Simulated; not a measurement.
# TeCu2Na2O6Li2As2Se4, PBE: a self-consistent calculation at fixed positions

Program: an electronic-structure code (development build), plane waves with its own PAW datasets. The cell is a stack of two films. It was generated, and needn't be a real material.

## Input

Lengths are in Å, energies in eV and positions fractional. Keys for the starting density, mixing and convergence are left out.

```yaml
crystal:
  lattice:
    - [5.680955, -0.042728, -0.016114]
    - [0.455363, 5.381796, 0.053701]
    - [-0.029003, 0.10708, 10.45046]
  atoms:
    - { symbol: Te, position: [0.782358, 0.074389, 0.205927] }
    - { symbol: Cu, position: [0.88539, 0.620324, 0.357144] }
    - { symbol: Cu, position: [0.662158, 0.612433, 0.064436] }
    - { symbol: Na, position: [0.237065, 0.34862, 0.158275] }
    - { symbol: Na, position: [0.345999, 0.86726, 0.291812] }
    - { symbol: O, position: [0.549742, 0.451881, 0.220157] }
    - { symbol: O, position: [0.908902, 0.230906, 0.050597] }
    - { symbol: O, position: [0.975447, 0.700524, 0.204558] }
    - { symbol: O, position: [0.663091, 0.945349, 0.348299] }
    - { symbol: O, position: [0.555546, 0.905629, 0.110515] }
    - { symbol: O, position: [0.988975, 0.222262, 0.322117] }
    - { symbol: Li, position: [0.531466, 0.822876, 0.619953] }
    - { symbol: Li, position: [0.951532, 0.379429, 0.557639] }
    - { symbol: As, position: [0.429832, 0.365039, 0.837239] }
    - { symbol: As, position: [0.025432, 0.864211, 0.88193] }
    - { symbol: Se, position: [0.464465, 0.776396, 0.857486] }
    - { symbol: Se, position: [0.012518, 0.329694, 0.86288] }
    - { symbol: Se, position: [0.516705, 0.375223, 0.626489] }
    - { symbol: Se, position: [0.995282, 0.861859, 0.57465] }
kpoints:
  mp_grid: { grid: [3, 4, 2], shift: [0.0, 0.5, 0.5] }
magnetization:
  spin_polarized: false
scf:
  occupations: { method: fermi_dirac }
  lower_state_search: "off"
hamiltonian:
  pseudopotentials: { kind: paw }
  xc: pbe
basis:
  ecutwfc: 420
```

## Result

- Free energy: -58598.4462 eV per cell, -3084.1287 eV per atom (its zero depends on the PAW datasets)
- Energy extrapolated to zero smearing: -58598.2974 eV per cell
- Valence electrons: 208
- k-points at the start of the run: 12
- Spin: not polarised

Electrons near each atom are the smooth valence density's integral over a sphere (radii in Å: Te 1.40, Cu 1.40, Na 1.40, O 0.95, Li 1.40, As 1.40, Se 1.40). The spheres may overlap, only waves up to 11 Å⁻¹ are summed, and the values aren't ionic charges.

| Atom | Electrons |
|---|---|
| Te 1 | 15.11 |
| Cu 2 | 18.95 |
| Cu 3 | 19.12 |
| Na 4 | 8.65 |
| Na 5 | 8.64 |
| O 6 | 5.57 |
| O 7 | 5.64 |
| O 8 | 5.66 |
| O 9 | 5.82 |
| O 10 | 5.80 |
| O 11 | 5.66 |
| Li 12 | 2.71 |
| Li 13 | 2.62 |
| As 14 | 14.30 |
| As 15 | 13.71 |
| Se 16 | 15.17 |
| Se 17 | 15.08 |
| Se 18 | 15.13 |
| Se 19 | 14.82 |

Long-wave Fourier components of the smooth valence density, as its integral over the cell times exp(-iG·r), in electrons:

| h k l | d, Å | Re | Im |
|---|---|---|---|
| 0 0 1 | 10.449 | 27.3 | -12.5 |
| 1 0 0 | 5.664 | 6.34 | 28.5 |
| 0 1 0 | 5.384 | -14.9 | 17.1 |
| 0 0 2 | 5.224 | -22.5 | 12.2 |
| 1 0 -1 | 4.995 | -42.7 | 11.4 |
| 1 0 1 | 4.965 | 16.4 | -11.9 |
| 0 1 1 | 4.826 | 2.98 | -9.91 |
| 0 1 -1 | 4.747 | -17.1 | 2.23 |
| 1 1 0 | 4.062 | 3.72 | -2.29 |
| 1 0 -2 | 3.854 | -4.70 | -13.8 |
| 1 0 2 | 3.826 | 22.7 | 30.3 |
| 1 1 1 | 3.799 | -6.47 | -1.14 |
| 0 1 2 | 3.788 | -14.8 | 12.7 |
| 1 1 -1 | 3.773 | 4.95 | -51.2 |

This state isn't known to be the ground state.
